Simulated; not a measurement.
# ZrSi2Cd2, r2SCAN: a self-consistent calculation at fixed positions

Program: an electronic-structure code (development build), plane waves with its own PAW datasets. The cell is a known structure type with other elements put in, then strained and with its atoms displaced. It was generated, and needn't be a real material.

## Input

Lengths are in Å, energies in eV and positions fractional. Keys for the starting density, mixing and convergence are left out.

```yaml
crystal:
  lattice:
    - [-0.055117, 4.19758, 0.028281]
    - [4.108778, -0.055117, 0.056222]
    - [1.953474, 2.034332, -5.417493]
  atoms:
    - { symbol: Zr, position: [0.025298, 0.023454, 0.0053] }
    - { symbol: Si, position: [0.395706, 0.410477, 0.228817] }
    - { symbol: Si, position: [0.62465, 0.545845, 0.778997] }
    - { symbol: Cd, position: [0.753698, 0.24096, 0.475516] }
    - { symbol: Cd, position: [0.145457, 0.827326, 0.475304] }
kpoints:
  mp_grid: { grid: [5, 5, 4], shift: [0.5, 0.0, 0.5] }
magnetization:
  spin_polarized: false
scf:
  occupations: { method: fermi_dirac, width: 0.0496 }
  lower_state_search: "off"
hamiltonian:
  pseudopotentials: { kind: paw }
  xc: r2scan
basis:
  ecutwfc: 500
```

## Result

- Free energy: -22006.8088 eV per cell, -4401.3618 eV per atom (its zero depends on the PAW datasets)
- Energy extrapolated to zero smearing: -22006.7970 eV per cell
- Valence electrons: 60
- k-points at the start of the run: 50
- Spin: not polarised

Electrons near each atom are the smooth valence density's integral over a sphere (radii in Å: Zr 1.40, Si 1.40, Cd 1.40). The spheres may overlap, only waves up to 11 Å⁻¹ are summed, and the values aren't ionic charges.

| Atom | Electrons |
|---|---|
| Zr 1 | 9.82 |
| Si 2 | 3.62 |
| Si 3 | 3.54 |
| Cd 4 | 19.24 |
| Cd 5 | 19.28 |

Long-wave Fourier components of the smooth valence density, as its integral over the cell times exp(-iG·r), in electrons:

| h k l | d, Å | Re | Im |
|---|---|---|---|
| 0 0 1 | 5.458 | -24.3 | -5.70 |
| 1 0 0 | 3.935 | 14.5 | 2.22 |
| 1 0 1 | 3.898 | -4.78 | -5.97 |
| 0 1 0 | 3.879 | 12.1 | -3.40 |
| 0 1 1 | 3.809 | -2.95 | -1.13 |
| 1 -1 0 | 2.975 | -11.1 | -11.6 |
| 1 1 1 | 2.896 | -18.3 | -8.52 |
| 1 0 -1 | 2.768 | -2.23 | -2.08 |
| 0 1 -1 | 2.761 | -0.74 | 1.97 |
| 1 0 2 | 2.730 | 12.7 | 3.70 |
| 0 0 2 | 2.729 | 27.5 | 7.39 |
| 0 1 2 | 2.687 | 12.7 | -0.41 |
| 1 -1 1 | 2.623 | 20.8 | 12.3 |
| 1 -1 -1 | 2.601 | 23.1 | 7.47 |

This state isn't known to be the ground state.
